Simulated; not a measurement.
# O, a composed functional: a self-consistent calculation at fixed positions

Program: an electronic-structure code (development build), plane waves with its own PAW datasets. The system is an isolated atom, molecule or cluster in a periodic box.

## Input

Lengths are in Å, energies in eV and positions fractional. Keys for the starting density, mixing and convergence are left out.

```yaml
crystal:
  lattice:
    - [10.295572, 0.0, 0.0]
    - [0.0, 10.500877, 0.0]
    - [0.0, 0.0, 8.458593]
  atoms:
    - { symbol: O, position: [0.364096, 0.873473, 0.004635] }
kpoints:
  mp_grid: { grid: [1, 1, 1], shift: [0.0, 0.0, 0.0] }
magnetization:
  spin_polarized: false
scf:
  occupations: { method: methfessel_paxton, width: 0.0795 }
  lower_state_search: "off"
hamiltonian:
  pseudopotentials: { kind: paw }
  xc: { exchange: { b88: 0.68, rpw86: 0.32 }, correlation: lda }
basis:
  ecutwfc: 420
```

## Result

- Free energy: -571.0203 eV per cell, -571.0203 eV per atom (its zero depends on the PAW datasets)
- Energy extrapolated to zero smearing: -571.0054 eV per cell
- Valence electrons: 6
- k-points at the start of the run: 1
- Spin: not polarised

Electrons near each atom are the smooth valence density's integral over a sphere (radii in Å: O 0.95). The spheres may overlap, only waves up to 11 Å⁻¹ are summed, and the values aren't ionic charges.

| Atom | Electrons |
|---|---|
| O 1 | 5.01 |

Long-wave Fourier components of the smooth valence density, as its integral over the cell times exp(-iG·r), in electrons:

| h k l | d, Å | Re | Im |
|---|---|---|---|
| 0 1 0 | 10.501 | 4.07 | 4.15 |
| 1 0 0 | 10.296 | -3.81 | -4.37 |
| 0 0 1 | 8.459 | 5.71 | -0.17 |
| 1 1 0 | 7.352 | 0.44 | -5.60 |
| 1 -1 0 | 7.352 | -5.61 | -0.33 |
| 0 1 1 | 6.587 | 3.99 | 3.84 |
| 0 1 -1 | 6.587 | 3.76 | 4.06 |
| 1 0 1 | 6.536 | -3.75 | -4.06 |
| 1 0 -1 | 6.536 | -3.51 | -4.27 |
| 1 1 1 | 5.549 | 0.26 | -5.35 |
| 1 1 -1 | 5.549 | 0.57 | -5.33 |
| 1 -1 1 | 5.549 | -5.36 | -0.16 |
| 1 -1 -1 | 5.549 | -5.34 | -0.47 |
| 0 2 0 | 5.250 | -0.10 | 5.29 |

This state isn't known to be the ground state.
